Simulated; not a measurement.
# Rb4Mn4O4, PBE: a self-consistent calculation at fixed positions

Program: an electronic-structure code (development build), plane waves with its own PAW datasets. The cell is a known structure type with other elements put in, at an estimated volume. It was generated, and needn't be a real material.

## Input

Lengths are in Å, energies in eV and positions fractional. Keys for the starting density, mixing and convergence are left out.

```yaml
crystal:
  lattice:
    - [0.0, 0.0, 5.914741]
    - [4.866172, -4.866172, 2.957371]
    - [4.866172, 4.866172, -2.957371]
  atoms:
    - { symbol: Rb, position: [0.25, 0.18, 0.18] }
    - { symbol: Rb, position: [0.57, 0.18, 0.82] }
    - { symbol: Rb, position: [0.25, 0.82, 0.82] }
    - { symbol: Rb, position: [0.93, 0.82, 0.18] }
    - { symbol: Mn, position: [0.897, 0.203, 0.497] }
    - { symbol: Mn, position: [0.9, 0.497, 0.797] }
    - { symbol: Mn, position: [0.603, 0.797, 0.503] }
    - { symbol: Mn, position: [0.6, 0.503, 0.203] }
    - { symbol: O, position: [0.75, 0.18, 0.18] }
    - { symbol: O, position: [0.07, 0.18, 0.82] }
    - { symbol: O, position: [0.75, 0.82, 0.82] }
    - { symbol: O, position: [0.43, 0.82, 0.18] }
kpoints:
  mp_grid: { grid: [4, 3, 3], shift: [0.0, 0.0, 0.0] }
magnetization:
  spin_polarized: false
scf:
  occupations: { method: gaussian, width: 0.0236 }
  lower_state_search: "off"
hamiltonian:
  pseudopotentials: { kind: paw }
  xc: pbe
basis:
  ecutwfc: 420
```

## Result

- Free energy: -30921.5410 eV per cell, -2576.7951 eV per atom (its zero depends on the PAW datasets)
- Energy extrapolated to zero smearing: -30921.5343 eV per cell
- Valence electrons: 120
- k-points at the start of the run: 19
- Spin: not polarised

Electrons near each atom are the smooth valence density's integral over a sphere (radii in Å: Rb 1.40, Mn 1.40, O 0.95). The spheres may overlap, only waves up to 11 Å⁻¹ are summed, and the values aren't ionic charges.

| Atom | Electrons |
|---|---|
| Rb 1 | 7.56 |
| Rb 2 | 7.56 |
| Rb 3 | 7.56 |
| Rb 4 | 7.56 |
| Mn 5 | 13.96 |
| Mn 6 | 13.96 |
| Mn 7 | 13.96 |
| Mn 8 | 13.96 |
| O 9 | 5.52 |
| O 10 | 5.52 |
| O 11 | 5.52 |
| O 12 | 5.52 |

Long-wave Fourier components of the smooth valence density, as its integral over the cell times exp(-iG·r), in electrons:

| h k l | d, Å | Re | Im |
|---|---|---|---|
| 0 0 1 | 6.882 | 3.07 | 0.00 |
| 0 1 0 | 6.882 | 3.07 | 0.00 |
| 1 0 0 | 5.054 | 0.00 | 29.6 |
| 1 0 -1 | 5.054 | 0.00 | -29.6 |
| 1 1 0 | 5.054 | 0.00 | -29.6 |
| 1 1 -1 | 5.054 | 0.00 | 29.6 |
| 0 1 1 | 4.866 | -6.05 | 0.00 |
| 0 1 -1 | 4.866 | -6.05 | 0.00 |
| 1 0 1 | 3.506 | 0.00 | 7.00 |
| 1 0 -2 | 3.506 | 0.00 | -7.88 |
| 1 2 0 | 3.506 | 0.00 | -7.00 |
| 1 -1 0 | 3.506 | 0.00 | 7.87 |
| 1 1 1 | 3.506 | 0.00 | -7.87 |
| 1 1 -2 | 3.506 | 0.00 | 7.00 |

This state isn't known to be the ground state.
